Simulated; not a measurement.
# S2NiLi2, B3LYP: a self-consistent calculation at fixed positions

Program: an electronic-structure code (development build), plane waves with its own PAW datasets. The cell is a known structure type with other elements put in, at an estimated volume. It was generated, and needn't be a real material.

## Input

Lengths are in Å, energies in eV and positions fractional. Keys for the starting density, mixing and convergence are left out.

```yaml
crystal:
  lattice:
    - [0.0, 0.0, 2.92793446]
    - [3.96960317, -2.94804379, 1.46396773]
    - [3.96960317, 2.94804379, -1.46396773]
  atoms:
    - { symbol: S, position: [0.705, 0.795, 0.205] }
    - { symbol: S, position: [0.295, 0.205, 0.795] }
    - { symbol: Ni, position: [0.0, 0.0, 0.0] }
    - { symbol: Li, position: [0.5, 0.685, 0.685] }
    - { symbol: Li, position: [0.5, 0.315, 0.315] }
kpoints:
  mp_grid: { grid: [3, 1, 1], shift: [0, 0, 0] }
magnetization:
  spin_polarized: true
scf:
  occupations: { method: gaussian, width: 0.0186 }
hamiltonian:
  pseudopotentials: { kind: paw }
  xc: b3lyp
basis:
  ecutwfc: 420
```

## Result

The hybrid ran on the mesh above. Its free energy and density were then corrected to a 7×4×4 mesh, by adding the change that a BLYP run showed between the two meshes.

- Free energy: -8071.2723 eV per cell, -1614.2545 eV per atom (its zero depends on the PAW datasets)
- Valence electrons: 36
- k-points at the start of the run: 2
- Spin: collinear, with every site's spin moment under 0.01 μB

Electrons near each atom are the smooth valence density's integral over a sphere (radii in Å: S 1.32, Ni 1.38, Li 1.40). The spheres may overlap, only waves up to 11 Å⁻¹ are summed, and the values aren't ionic charges.

| Atom | Electrons |
|---|---|
| S 1 | 6.31 |
| S 2 | 6.31 |
| Ni 3 | 19.95 |
| Li 4 | 2.57 |
| Li 5 | 2.57 |

Long-wave Fourier components of the smooth valence density, as its integral over the cell times exp(-iG·r), in electrons:

| h k l | d, Å | Re | Im |
|---|---|---|---|
| 0 1 0 | 4.734 | 16.5 | 0.00 |
| 0 0 1 | 4.734 | 16.5 | 0.00 |
| 0 1 1 | 3.970 | 20.0 | 0.00 |
| 0 1 -1 | 2.948 | 12.6 | 0.00 |
| 1 0 -1 | 2.747 | 9.78 | 0.00 |
| 1 1 0 | 2.747 | 9.78 | 0.00 |
| 1 0 0 | 2.622 | 8.33 | 0.00 |
| 1 1 -1 | 2.622 | 8.33 | 0.00 |
| 0 2 1 | 2.414 | 16.1 | 0.00 |
| 0 1 2 | 2.414 | 16.1 | 0.00 |
| 0 2 0 | 2.367 | 7.11 | 0.00 |
| 0 0 2 | 2.367 | 7.11 | 0.00 |
| 1 0 -2 | 2.188 | 12.8 | 0.00 |
| 1 1 1 | 2.188 | 12.8 | 0.00 |

This state isn't known to be the ground state.
